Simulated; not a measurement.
# Si6Hf3Cu4, r2SCAN: a self-consistent calculation at fixed positions

Program: an electronic-structure code (development build), plane waves with its own PAW datasets. The cell is a known structure type with other elements put in, at an estimated volume. It was generated, and needn't be a real material.

## Input

Lengths are in Å, energies in eV and positions fractional. Keys for the starting density, mixing and convergence are left out.

```yaml
crystal:
  lattice:
    - [0.0, 3.743971, 0.0]
    - [3.743971, 0.0, 0.0]
    - [1.871985, 1.871985, -14.134041]
  atoms:
    - { symbol: Si, position: [0.854, 0.854, 0.292] }
    - { symbol: Si, position: [0.146, 0.146, 0.708] }
    - { symbol: Hf, position: [0.0, 0.0, 0.0] }
    - { symbol: Si, position: [0.75, 0.25, 0.5] }
    - { symbol: Si, position: [0.25, 0.75, 0.5] }
    - { symbol: Si, position: [0.4594, 0.4594, 0.0812] }
    - { symbol: Si, position: [0.5406, 0.5406, 0.9188] }
    - { symbol: Cu, position: [0.5902, 0.0902, 0.8196] }
    - { symbol: Cu, position: [0.0902, 0.5902, 0.8196] }
    - { symbol: Cu, position: [0.4098, 0.9098, 0.1804] }
    - { symbol: Cu, position: [0.9098, 0.4098, 0.1804] }
    - { symbol: Hf, position: [0.3256, 0.3256, 0.3488] }
    - { symbol: Hf, position: [0.6744, 0.6744, 0.6512] }
kpoints:
  mp_grid: { grid: [5, 5, 2], shift: [0.5, 0.5, 0.5] }
magnetization:
  spin_polarized: false
scf:
  occupations: { method: fermi_dirac, width: 0.0839 }
  lower_state_search: "off"
hamiltonian:
  pseudopotentials: { kind: paw }
  xc: r2scan
basis:
  ecutwfc: 500
```

## Result

- Free energy: -77564.3605 eV per cell, -5966.4893 eV per atom (its zero depends on the PAW datasets)
- Energy extrapolated to zero smearing: -77564.3222 eV per cell
- Valence electrons: 178
- k-points at the start of the run: 15
- Spin: not polarised

Electrons near each atom are the smooth valence density's integral over a sphere (radii in Å: Si 1.40, Hf 1.40, Cu 1.40). The spheres may overlap, only waves up to 11 Å⁻¹ are summed, and the values aren't ionic charges.

| Atom | Electrons |
|---|---|
| Si 1 | 3.57 |
| Si 2 | 3.57 |
| Hf 3 | 23.96 |
| Si 4 | 3.34 |
| Si 5 | 3.34 |
| Si 6 | 3.82 |
| Si 7 | 3.82 |
| Cu 8 | 19.02 |
| Cu 9 | 19.02 |
| Cu 10 | 19.02 |
| Cu 11 | 19.02 |
| Hf 12 | 24.04 |
| Hf 13 | 24.04 |

Long-wave Fourier components of the smooth valence density, as its integral over the cell times exp(-iG·r), in electrons:

| h k l | d, Å | Re | Im |
|---|---|---|---|
| 0 0 1 | 14.134 | 24.6 | 0.00 |
| 0 0 2 | 7.067 | -33.5 | 0.00 |
| 0 0 3 | 4.711 | -3.34 | 0.00 |
| 0 1 0 | 3.712 | 0.39 | 0.00 |
| 0 1 1 | 3.712 | 0.39 | 0.00 |
| 1 0 0 | 3.712 | 0.39 | 0.00 |
| 1 0 1 | 3.712 | 0.39 | 0.00 |
| 0 0 4 | 3.534 | -19.1 | 0.00 |
| 0 1 2 | 3.479 | 51.4 | 0.00 |
| 0 1 -1 | 3.479 | 51.4 | 0.00 |
| 1 0 2 | 3.479 | 51.4 | 0.00 |
| 1 0 -1 | 3.479 | 51.4 | 0.00 |
| 0 1 3 | 3.122 | -8.00 | 0.00 |
| 0 1 -2 | 3.122 | -8.00 | 0.00 |

This state isn't known to be the ground state.
